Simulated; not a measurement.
# Mg2Si2O6, r2SCAN: a self-consistent calculation at fixed positions

Program: an electronic-structure code (development build), plane waves with its own PAW datasets. The cell is a known structure type with other elements put in, at an estimated volume. It was generated, and needn't be a real material.

## Input

Lengths are in Å, energies in eV and positions fractional. Keys for the starting density, mixing and convergence are left out.

```yaml
crystal:
  lattice:
    - [2.446743, 4.237883, 0.0]
    - [-2.446743, 4.237883, 0.0]
    - [-2.446743, 1.412624, 4.540164]
  atoms:
    - { symbol: Mg, position: [0.359, 0.282, 0.077] }
    - { symbol: Mg, position: [0.641, 0.718, 0.923] }
    - { symbol: Si, position: [0.15363, 0.69274, 0.46089] }
    - { symbol: Si, position: [0.84637, 0.30726, 0.53911] }
    - { symbol: O, position: [0.5606, 0.2231, 0.7308] }
    - { symbol: O, position: [0.2163, 0.8298, 0.7308] }
    - { symbol: O, position: [0.9539, 0.4855, 0.7308] }
    - { symbol: O, position: [0.4394, 0.7769, 0.2692] }
    - { symbol: O, position: [0.7837, 0.1702, 0.2692] }
    - { symbol: O, position: [0.0461, 0.5145, 0.2692] }
kpoints:
  mp_grid: { grid: [5, 5, 4], shift: [0.0, 0.5, 0.0] }
magnetization:
  spin_polarized: false
scf:
  occupations: { method: fermi_dirac }
  lower_state_search: "off"
hamiltonian:
  pseudopotentials: { kind: paw }
  xc: r2scan
basis:
  ecutwfc: 500
```

## Result

- Free energy: -8555.6224 eV per cell, -855.5622 eV per atom (its zero depends on the PAW datasets)
- Energy extrapolated to zero smearing: -8555.6224 eV per cell
- Valence electrons: 64
- k-points at the start of the run: 51
- Spin: not polarised

Electrons near each atom are the smooth valence density's integral over a sphere (radii in Å: Mg 1.40, Si 1.40, O 0.95). The spheres may overlap, only waves up to 11 Å⁻¹ are summed, and the values aren't ionic charges.

| Atom | Electrons |
|---|---|
| Mg 1 | 9.74 |
| Mg 2 | 9.74 |
| Si 3 | 5.06 |
| Si 4 | 5.06 |
| O 5 | 5.87 |
| O 6 | 5.87 |
| O 7 | 5.87 |
| O 8 | 5.87 |
| O 9 | 5.87 |
| O 10 | 5.87 |

Long-wave Fourier components of the smooth valence density, as its integral over the cell times exp(-iG·r), in electrons:

| h k l | d, Å | Re | Im |
|---|---|---|---|
| 0 0 1 | 4.540 | 6.81 | 0.00 |
| 1 1 0 | 4.046 | -5.63 | 0.00 |
| 0 1 1 | 4.046 | -5.63 | 0.00 |
| 1 0 0 | 4.046 | -5.63 | 0.00 |
| 1 1 1 | 3.598 | -7.44 | 0.00 |
| 0 1 0 | 3.598 | -7.44 | 0.00 |
| 1 0 -1 | 3.598 | -7.44 | 0.00 |
| 1 1 -1 | 2.654 | -10.8 | 0.00 |
| 0 1 2 | 2.654 | -10.8 | 0.00 |
| 1 0 1 | 2.654 | -10.8 | 0.00 |
| 1 2 1 | 2.447 | 2.64 | 0.00 |
| 2 1 0 | 2.447 | 2.64 | 0.00 |
| 1 -1 -1 | 2.447 | 2.64 | 0.00 |
| 0 1 -1 | 2.292 | 2.43 | 0.00 |

This state isn't known to be the ground state.
